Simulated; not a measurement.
# BaThO3, RPBE: a self-consistent calculation at fixed positions

Program: an electronic-structure code (development build), plane waves with its own PAW datasets. The cell matches entry 1010407 of the Crystallography Open Database, at 1.025 times its volume per atom.

## Input

Lengths are in Å, energies in eV and positions fractional. Keys for the starting density, mixing and convergence are left out.

```yaml
crystal:
  lattice:
    - [4.517107, 0.0, 0.0]
    - [0.0, 4.517107, 0.0]
    - [0.0, 0.0, 4.517107]
  atoms:
    - { symbol: Ba, position: [0.0, 0.0, 0.0] }
    - { symbol: Th, position: [0.5, 0.5, 0.5] }
    - { symbol: O, position: [0.5, 0.5, 0.0] }
    - { symbol: O, position: [0.0, 0.5, 0.5] }
    - { symbol: O, position: [0.5, 0.0, 0.5] }
kpoints:
  mp_grid: { grid: [4, 4, 4], shift: [0.5, 0.5, 0.5] }
magnetization:
  spin_polarized: false
scf:
  occupations: { method: fermi_dirac }
  lower_state_search: "off"
hamiltonian:
  pseudopotentials: { kind: paw }
  xc: rpbe
basis:
  ecutwfc: 420
```

## Result

- Free energy: -20927.2874 eV per cell, -4185.4575 eV per atom (its zero depends on the PAW datasets)
- Energy extrapolated to zero smearing: -20927.2874 eV per cell
- Valence electrons: 40
- k-points at the start of the run: 4
- Spin: not polarised

Electrons near each atom are the smooth valence density's integral over a sphere (radii in Å: Ba 1.40, Th 1.40, O 0.95). The spheres may overlap, only waves up to 11 Å⁻¹ are summed, and the values aren't ionic charges.

| Atom | Electrons |
|---|---|
| Ba 1 | 7.31 |
| Th 2 | 8.95 |
| O 3 | 5.71 |
| O 4 | 5.71 |
| O 5 | 5.71 |

Long-wave Fourier components of the smooth valence density, as the integral over the cell of the density times exp(-iG·r), in electrons:

| h k l | d, Å | Re | Im |
|---|---|---|---|
| 0 0 1 | 4.517 | -6.69 | 0.00 |
| 0 1 0 | 4.517 | -6.69 | 0.00 |
| 1 0 0 | 4.517 | -6.69 | 0.00 |
| 0 1 1 | 3.194 | 3.50 | 0.00 |
| 0 1 -1 | 3.194 | 3.50 | 0.00 |
| 1 0 1 | 3.194 | 3.50 | 0.00 |
| 1 0 -1 | 3.194 | 3.50 | 0.00 |
| 1 1 0 | 3.194 | 3.50 | 0.00 |
| 1 -1 0 | 3.194 | 3.50 | 0.00 |
| 1 1 1 | 2.608 | 12.0 | 0.00 |
| 1 1 -1 | 2.608 | 12.0 | 0.00 |
| 1 -1 1 | 2.608 | 12.0 | 0.00 |
| 1 -1 -1 | 2.608 | 12.0 | 0.00 |
| 0 0 2 | 2.259 | 14.2 | 0.00 |

This state isn't known to be the ground state.
